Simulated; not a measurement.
# Au5Sn, PBE: a self-consistent calculation at fixed positions

Program: an electronic-structure code (development build), plane waves with its own PAW datasets. The cell matches entry 1510571 of the Crystallography Open Database, at 1.010 times its volume per atom.

## Input

Lengths are in Å, energies in eV and positions fractional. Keys for the starting density, mixing and convergence are left out.

```yaml
crystal:
  lattice:
    - [2.554223, 4.424043, 0.0]
    - [-2.554223, 4.424043, 0.0]
    - [-2.554223, 1.474678, 4.793101]
  atoms:
    - { symbol: Au, position: [0.6693, 0.6614, 0.0079] }
    - { symbol: Au, position: [0.3307, 0.3386, 0.9921] }
    - { symbol: Sn, position: [0.0, 0.0, 0.0] }
    - { symbol: Au, position: [0.5, 0.6736, 0.5001] }
    - { symbol: Au, position: [0.8264, 0.9999, 0.5001] }
    - { symbol: Au, position: [0.1737, 0.3263, 0.5001] }
kpoints:
  mp_grid: { grid: [4, 5, 4], shift: [0.0, 0.5, 0.5] }
magnetization:
  spin_polarized: false
scf:
  occupations: { method: fermi_dirac }
  lower_state_search: "off"
hamiltonian:
  pseudopotentials: { kind: paw }
  xc: pbe
basis:
  ecutwfc: 420
```

## Result

- Free energy: -71771.0117 eV per cell, -11961.8353 eV per atom (its zero depends on the PAW datasets)
- Energy extrapolated to zero smearing: -71770.9830 eV per cell
- Valence electrons: 109
- k-points at the start of the run: 40
- Spin: not polarised

Electrons near each atom are the smooth valence density's integral over a sphere (radii in Å: Au 1.40, Sn 1.40). The spheres may overlap, only waves up to 11 Å⁻¹ are summed, and the values aren't ionic charges.

| Atom | Electrons |
|---|---|
| Au 1 | 17.86 |
| Au 2 | 17.86 |
| Sn 3 | 12.24 |
| Au 4 | 17.84 |
| Au 5 | 17.84 |
| Au 6 | 17.84 |

Long-wave Fourier components of the smooth valence density, as its integral over the cell times exp(-iG·r), in electrons:

| h k l | d, Å | Re | Im |
|---|---|---|---|
| 0 0 1 | 4.793 | -4.66 | 0.03 |
| 1 1 0 | 4.228 | -5.15 | 0.00 |
| 1 0 0 | 4.228 | -5.15 | 0.00 |
| 0 1 1 | 4.228 | -5.15 | 0.00 |
| 0 1 0 | 3.768 | -3.95 | 0.01 |
| 1 0 -1 | 3.768 | -3.95 | 0.00 |
| 1 1 1 | 3.768 | -3.95 | 0.00 |
| 1 1 -1 | 2.790 | -1.23 | 0.00 |
| 0 1 2 | 2.790 | -1.23 | 0.00 |
| 1 0 1 | 2.790 | -1.23 | 0.00 |
| 2 1 0 | 2.554 | 11.9 | 25.8 |
| 1 2 1 | 2.554 | 11.9 | -25.8 |
| 1 -1 -1 | 2.554 | 11.9 | -25.8 |
| 0 1 -1 | 2.411 | -4.74 | 0.00 |

This state isn't known to be the ground state.
